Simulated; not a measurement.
# NH2, a composed functional: a self-consistent calculation at fixed positions

Program: an electronic-structure code (development build), plane waves with its own PAW datasets. The system is an isolated atom, molecule or cluster in a periodic box.

## Input

Lengths are in Å, energies in eV and positions fractional. Keys for the starting density, mixing and convergence are left out.

```yaml
crystal:
  lattice:
    - [8.521506, 0.0, 0.0]
    - [0.0, 9.71592, 0.0]
    - [0.0, 0.0, 10.217102]
  atoms:
    - { symbol: "N", position: [0.4858735, 0.542165186, 0.507478484], spin: 1.0 }
    - { symbol: H, position: [0.499791833, 0.486621968, 0.416147745] }
    - { symbol: H, position: [0.5141265, 0.457834814, 0.583852255] }
kpoints:
  mp_grid: { grid: [1, 1, 1], shift: [0.0, 0.0, 0.0] }
magnetization:
  spin_polarized: true
scf:
  occupations: { method: gaussian, width: 0.1119 }
hamiltonian:
  pseudopotentials: { kind: paw }
  xc: { exchange: r2scan, correlation: pbe }
basis:
  ecutwfc: 500
```

## Result

- Free energy: -415.1061 eV per cell, -138.3687 eV per atom (its zero depends on the PAW datasets)
- Energy extrapolated to zero smearing: -415.1061 eV per cell
- Valence electrons: 7
- k-points at the start of the run: 1
- Spin: collinear
- Total spin moment of the cell: about 1.0 μB

Electrons near each atom are the smooth valence density's integral over a sphere (radii in Å: N 1.02, H 0.66). The spheres may overlap, only waves up to 11 Å⁻¹ are summed, and the values aren't ionic charges. The spin moments are the program's own, from other spheres that don't overlap.

| Atom | Electrons | Spin moment, μB |
|---|---|---|
| N 1 | 4.79 | 0.29 |
| H 2 | 0.86 | -0.01 |
| H 3 | 0.76 | -0.01 |

Long-wave Fourier components of the smooth valence density, as its integral over the cell times exp(-iG·r), in electrons:

| h k l | d, Å | Re | Im |
|---|---|---|---|
| 0 0 1 | 10.217 | -6.52 | 0.26 |
| 0 1 0 | 9.716 | -6.45 | 1.12 |
| 1 0 0 | 8.521 | -6.58 | -0.40 |
| 0 1 1 | 7.041 | 6.00 | -1.32 |
| 0 1 -1 | 7.041 | 6.02 | -0.88 |
| 1 0 1 | 6.544 | 6.13 | 0.15 |
| 1 0 -1 | 6.544 | 6.14 | 0.62 |
| 1 1 0 | 6.407 | 6.22 | -0.69 |
| 1 -1 0 | 6.407 | 5.92 | 1.40 |
| 1 1 1 | 5.428 | -5.79 | 0.90 |
| 1 1 -1 | 5.428 | -5.82 | 0.46 |
| 1 -1 1 | 5.428 | -5.52 | -1.18 |
| 1 -1 -1 | 5.428 | -5.52 | -1.57 |
| 0 0 2 | 5.109 | 5.28 | -0.45 |

This state isn't known to be the ground state.
